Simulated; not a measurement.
# Br3PbCsBiNaF6, r2SCAN: a self-consistent calculation at fixed positions

Program: an electronic-structure code (development build), plane waves with its own PAW datasets. The cell is a stack of two films. It was generated, and needn't be a real material.

## Input

Lengths are in Å, energies in eV and positions fractional. Keys for the starting density, mixing and convergence are left out.

```yaml
crystal:
  lattice:
    - [5.560244, -0.007348, 0.014171]
    - [-0.007666, 5.80839, -0.014051]
    - [0.026689, -0.025365, 10.494222]
  atoms:
    - { symbol: Br, position: [0.989055, 0.247589, 0.14103] }
    - { symbol: Br, position: [0.474321, 0.260073, 0.418134] }
    - { symbol: Br, position: [0.977644, 0.751877, 0.411306] }
    - { symbol: Pb, position: [0.936649, 0.244427, 0.415076] }
    - { symbol: Cs, position: [0.47659, 0.737887, 0.139751] }
    - { symbol: Bi, position: [0.501073, 0.984309, 0.711584] }
    - { symbol: Na, position: [0.005304, 0.461285, 0.697995] }
    - { symbol: F, position: [0.213616, 0.117142, 0.768771] }
    - { symbol: F, position: [0.706397, 0.062707, 0.847312] }
    - { symbol: F, position: [0.633194, 0.300201, 0.638576] }
    - { symbol: F, position: [0.810912, 0.8375, 0.612506] }
    - { symbol: F, position: [0.818555, 0.539027, 0.901182] }
    - { symbol: F, position: [0.398356, 0.682246, 0.759482] }
kpoints:
  mp_grid: { grid: [3, 3, 2], shift: [0.5, 0.5, 0.5] }
magnetization:
  spin_polarized: false
scf:
  occupations: { method: fermi_dirac }
  lower_state_search: "off"
hamiltonian:
  pseudopotentials: { kind: paw }
  xc: r2scan
basis:
  ecutwfc: 500
```

## Result

- Free energy: -44746.7403 eV per cell, -3442.0569 eV per atom (its zero depends on the PAW datasets)
- Energy extrapolated to zero smearing: -44746.6279 eV per cell
- Valence electrons: 110
- k-points at the start of the run: 9
- Spin: not polarised

Electrons near each atom are the smooth valence density's integral over a sphere (radii in Å: Br 1.40, Pb 1.40, Cs 1.40, Bi 1.40, Na 1.40, F 0.96). The spheres may overlap, only waves up to 11 Å⁻¹ are summed, and the values aren't ionic charges.

| Atom | Electrons |
|---|---|
| Br 1 | 6.01 |
| Br 2 | 6.16 |
| Br 3 | 6.08 |
| Pb 4 | 11.90 |
| Cs 5 | 6.66 |
| Bi 6 | 13.47 |
| Na 7 | 8.19 |
| F 8 | 6.79 |
| F 9 | 6.77 |
| F 10 | 6.73 |
| F 11 | 6.68 |
| F 12 | 6.58 |
| F 13 | 6.76 |

Long-wave Fourier components of the smooth valence density, as its integral over the cell times exp(-iG·r), in electrons:

| h k l | d, Å | Re | Im |
|---|---|---|---|
| 0 0 1 | 10.494 | -18.0 | 30.3 |
| 0 1 0 | 5.808 | 6.92 | -11.3 |
| 1 0 0 | 5.560 | 1.09 | 16.8 |
| 0 0 2 | 5.247 | -21.3 | -0.41 |
| 0 1 -1 | 5.092 | 0.19 | 1.67 |
| 0 1 1 | 5.072 | -6.79 | 17.3 |
| 1 0 1 | 4.923 | -10.6 | -17.3 |
| 1 0 -1 | 4.903 | -1.88 | 9.74 |
| 1 -1 0 | 4.022 | -17.3 | 9.15 |
| 1 1 0 | 4.011 | -11.3 | -10.9 |
| 0 1 -2 | 3.903 | -15.8 | -1.81 |
| 0 1 2 | 3.884 | 0.28 | -3.44 |
| 1 0 2 | 3.826 | 9.88 | 21.5 |
| 1 0 -2 | 3.807 | 14.7 | 0.79 |

This state isn't known to be the ground state.
